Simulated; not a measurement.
# TaC7EuLi2, revPBE +U: a self-consistent calculation at fixed positions

Program: an electronic-structure code (development build), plane waves with its own PAW datasets. The cell is a crystal's, with a point defect. It was generated, and needn't be a real material.

## Input

Lengths are in Å, energies in eV and positions fractional. Keys for the starting density, mixing and convergence are left out.

```yaml
crystal:
  lattice:
    - [0.021484, 3.964097, -0.025438]
    - [3.944577, 0.021484, -0.000648]
    - [1.984523, 2.051396, -9.066804]
  symmetry: { detect: false, time_reversal: true }
  atoms:
    - { symbol: Ta, position: [0.616296, 0.60048, 0.773342] }
    - { symbol: C, position: [0.270833, 0.285129, 0.445857] }
    - { symbol: C, position: [0.733326, 0.712388, 0.556499] }
    - { symbol: C, position: [0.60507, 0.089829, 0.794179] }
    - { symbol: C, position: [0.111622, 0.609592, 0.791785] }
    - { symbol: C, position: [0.411399, 0.898926, 0.204313] }
    - { symbol: C, position: [0.902494, 0.389737, 0.210164] }
    - { symbol: Eu, position: [0.002513, 0.999965, 0.003605] }
    - { symbol: C, position: [0.507552, 0.504114, 0.01111] }
    - { symbol: Li, position: [0.729376, 0.256888, 0.502992] }
    - { symbol: Li, position: [0.266935, 0.731062, 0.50301] }
kpoints:
  mp_grid: { grid: [5, 5, 2], shift: [0.5, 0.5, 0.0] }
magnetization:
  spin_polarized: false
scf:
  occupations: { method: fermi_dirac }
hamiltonian:
  pseudopotentials: { kind: paw }
  xc: revpbe
  hubbard:
    projectors: all-electron-ortho-atomic
    sites: [{ species: Eu, l: f, u_eff: 7.04 }]
basis:
  ecutwfc: 420
```

## Result

- Free energy: -20857.3336 eV per cell, -1896.1212 eV per atom (its zero depends on the PAW datasets)
- Energy extrapolated to zero smearing: -20857.2217 eV per cell
- Valence electrons: 64
- k-points at the start of the run: 26
- Spin: not polarised

Electrons near each atom are the smooth valence density's integral over a sphere (radii in Å: Ta 1.40, C 1.06, Eu 1.40, Li 1.40). The spheres may overlap, only waves up to 11 Å⁻¹ are summed, and the values aren't ionic charges.

| Atom | Electrons |
|---|---|
| Ta 1 | 12.48 |
| C 2 | 3.16 |
| C 3 | 3.60 |
| C 4 | 3.77 |
| C 5 | 3.76 |
| C 6 | 3.02 |
| C 7 | 3.01 |
| Eu 8 | 14.62 |
| C 9 | 3.35 |
| Li 10 | 3.57 |
| Li 11 | 3.57 |

Eigenvalues of the Hubbard occupation matrices (for one spin):

- Eu 8 4f: 0.01 0.01 0.02 0.02 0.99 0.99 1.00

Long-wave Fourier components of the smooth valence density, as its integral over the cell times exp(-iG·r), in electrons:

| h k l | d, Å | Re | Im |
|---|---|---|---|
| 0 0 1 | 9.053 | 12.4 | 11.3 |
| 0 0 2 | 4.527 | 5.51 | 1.56 |
| 1 0 1 | 3.882 | 1.53 | -5.63 |
| 1 0 0 | 3.862 | 1.09 | 5.73 |
| 0 1 1 | 3.854 | 2.27 | -5.89 |
| 0 1 0 | 3.854 | 0.56 | 5.30 |
| 1 0 2 | 3.333 | 13.9 | -6.42 |
| 0 1 2 | 3.302 | 13.9 | -5.95 |
| 0 1 -1 | 3.301 | 14.8 | 6.54 |
| 1 0 -1 | 3.294 | 14.1 | 6.01 |
| 0 0 3 | 3.018 | -3.76 | -6.98 |
| 1 1 1 | 2.811 | 9.34 | -0.18 |
| 1 -1 0 | 2.781 | 9.26 | -0.23 |
| 1 1 2 | 2.692 | 8.81 | 4.70 |

This state isn't known to be the ground state.
